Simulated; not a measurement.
# Ba2Co2SnC, B3LYP: a self-consistent calculation at fixed positions

Program: an electronic-structure code (development build), plane waves with its own PAW datasets. The cell is a known structure type with other elements put in, then strained and with its atoms displaced. It was generated, and needn't be a real material.

## Input

Lengths are in Å, energies in eV and positions fractional. Keys for the starting density, mixing and convergence are left out.

```yaml
crystal:
  lattice:
    - [-2.063256, 3.312029, 4.665241]
    - [4.254715, -0.042252, 0.08579]
    - [1.998799, 3.25818, -4.657363]
  atoms:
    - { symbol: Ba, position: [0.317318, 0.816787, 0.691981] }
    - { symbol: Ba, position: [0.693325, 0.183061, 0.32256] }
    - { symbol: Co, position: [0.78345, 0.489348, 0.795386] }
    - { symbol: Co, position: [0.212276, 0.507049, 0.206285] }
    - { symbol: Sn, position: [0.00495, 0.997021, 0.989965] }
    - { symbol: C, position: [0.504177, 0.51141, 0.503645] }
kpoints:
  mp_grid: { grid: [2, 3, 2], shift: [0, 0, 0] }
magnetization:
  spin_polarized: false
scf:
  occupations: { method: gaussian, width: 0.0298 }
hamiltonian:
  pseudopotentials: { kind: paw }
  xc: b3lyp
basis:
  ecutwfc: 420
```

## Result

The hybrid ran on the mesh above. Its free energy and density were then corrected to a 4×5×4 mesh, by adding the change that a BLYP run showed between the two meshes.

- Free energy: -28483.3231 eV per cell, -4747.2205 eV per atom (its zero depends on the PAW datasets)
- Valence electrons: 72
- k-points at the start of the run: 8
- Spin: not polarised

Electrons near each atom are the smooth valence density's integral over a sphere (radii in Å: Ba 1.40, Co 1.39, Sn 1.40, C 1.06). The spheres may overlap, only waves up to 11 Å⁻¹ are summed, and the values aren't ionic charges.

| Atom | Electrons |
|---|---|
| Ba 1 | 7.46 |
| Ba 2 | 7.45 |
| Co 3 | 17.02 |
| Co 4 | 16.93 |
| Sn 5 | 12.56 |
| C 6 | 3.71 |

Long-wave Fourier components of the smooth valence density, as its integral over the cell times exp(-iG·r), in electrons:

| h k l | d, Å | Re | Im |
|---|---|---|---|
| 1 0 0 | 5.393 | 9.72 | -0.01 |
| 0 0 1 | 5.377 | 11.2 | 1.01 |
| 1 0 -1 | 4.701 | 35.8 | -0.59 |
| 0 1 0 | 3.934 | -17.3 | 0.08 |
| 1 -1 -1 | 3.816 | -17.7 | -1.48 |
| 1 -1 0 | 3.602 | -4.58 | -0.05 |
| 0 1 1 | 3.537 | -3.01 | 0.87 |
| 1 0 1 | 3.285 | -3.78 | -0.68 |
| 0 1 -1 | 2.906 | 6.44 | -0.40 |
| 1 1 0 | 2.876 | 10.4 | -0.57 |
| 2 0 -1 | 2.832 | 15.2 | -0.89 |
| 1 0 -2 | 2.825 | 19.2 | -0.73 |
| 2 -1 -1 | 2.815 | 8.85 | -1.23 |
| 1 -1 -2 | 2.780 | 7.16 | -0.99 |

This state isn't known to be the ground state.
